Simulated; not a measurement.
# K4N4C4S4, RPBE: a self-consistent calculation at fixed positions

Program: an electronic-structure code (development build), plane waves with its own PAW datasets. The cell is strained, with displaced atoms. It was generated, and needn't be a real material.

## Input

Lengths are in Å, energies in eV and positions fractional. Keys for the starting density, mixing and convergence are left out.

```yaml
crystal:
  lattice:
    - [6.760919, -0.17781, -0.110048]
    - [-0.202372, 7.80782, -0.01731]
    - [-0.109635, -0.015152, 6.759179]
  atoms:
    - { symbol: K, position: [0.207392, 0.999755, 0.741669] }
    - { symbol: K, position: [0.801449, 0.489727, 0.252323] }
    - { symbol: K, position: [0.788725, 0.987648, 0.255388] }
    - { symbol: K, position: [0.211989, 0.496311, 0.734383] }
    - { symbol: "N", position: [0.069719, 0.248725, 0.393122] }
    - { symbol: "N", position: [0.914223, 0.242738, 0.909841] }
    - { symbol: "N", position: [0.082904, 0.737142, 0.082163] }
    - { symbol: "N", position: [0.916052, 0.753271, 0.595288] }
    - { symbol: C, position: [0.221141, 0.258398, 0.280676] }
    - { symbol: C, position: [0.780161, 0.238918, 0.770591] }
    - { symbol: C, position: [0.202639, 0.754136, 0.214804] }
    - { symbol: C, position: [0.788554, 0.744985, 0.709967] }
    - { symbol: S, position: [0.388505, 0.260169, 0.08517] }
    - { symbol: S, position: [0.619514, 0.260365, 0.586868] }
    - { symbol: S, position: [0.379763, 0.729763, 0.403555] }
    - { symbol: S, position: [0.62161, 0.738676, 0.911767] }
kpoints:
  mp_grid: { grid: [3, 3, 3], shift: [0.5, 0.5, 0.5] }
magnetization:
  spin_polarized: false
scf:
  occupations: { method: gaussian, width: 0.0127 }
  lower_state_search: "off"
hamiltonian:
  pseudopotentials: { kind: paw }
  xc: rpbe
basis:
  ecutwfc: 420
```

## Result

- Free energy: -12347.2222 eV per cell, -771.7014 eV per atom (its zero depends on the PAW datasets)
- Energy extrapolated to zero smearing: -12347.2222 eV per cell
- Valence electrons: 96
- k-points at the start of the run: 14
- Spin: not polarised

Electrons near each atom are the smooth valence density's integral over a sphere (radii in Å: K 1.40, N 1.02, C 1.06, S 1.32). The spheres may overlap, only waves up to 11 Å⁻¹ are summed, and the values aren't ionic charges.

| Atom | Electrons |
|---|---|
| K 1 | 7.81 |
| K 2 | 7.83 |
| K 3 | 7.82 |
| K 4 | 7.82 |
| N 5 | 5.03 |
| N 6 | 5.05 |
| N 7 | 5.26 |
| N 8 | 5.30 |
| C 9 | 4.25 |
| C 10 | 4.47 |
| C 11 | 4.65 |
| C 12 | 4.63 |
| S 13 | 5.44 |
| S 14 | 5.68 |
| S 15 | 5.51 |
| S 16 | 5.41 |

Long-wave Fourier components of the smooth valence density, as its integral over the cell times exp(-iG·r), in electrons:

| h k l | d, Å | Re | Im |
|---|---|---|---|
| 0 1 0 | 7.800 | -1.76 | -0.09 |
| 0 0 1 | 6.756 | -1.12 | -0.28 |
| 1 0 0 | 6.751 | 12.6 | 0.61 |
| 1 -1 0 | 5.242 | 0.51 | 0.39 |
| 0 1 -1 | 5.121 | 0.41 | -0.59 |
| 0 1 1 | 5.092 | 0.04 | 0.85 |
| 1 1 0 | 4.978 | 0.95 | 1.37 |
| 1 0 -1 | 4.856 | -3.79 | 0.55 |
| 1 0 1 | 4.700 | 3.21 | -0.50 |
| 1 -1 -1 | 4.186 | -1.03 | -1.49 |
| 1 -1 1 | 4.099 | 1.06 | 0.40 |
| 1 1 -1 | 4.062 | -0.39 | -0.93 |
| 1 1 1 | 3.955 | -0.29 | 0.56 |
| 0 2 0 | 3.900 | -17.2 | 0.50 |

This state isn't known to be the ground state.
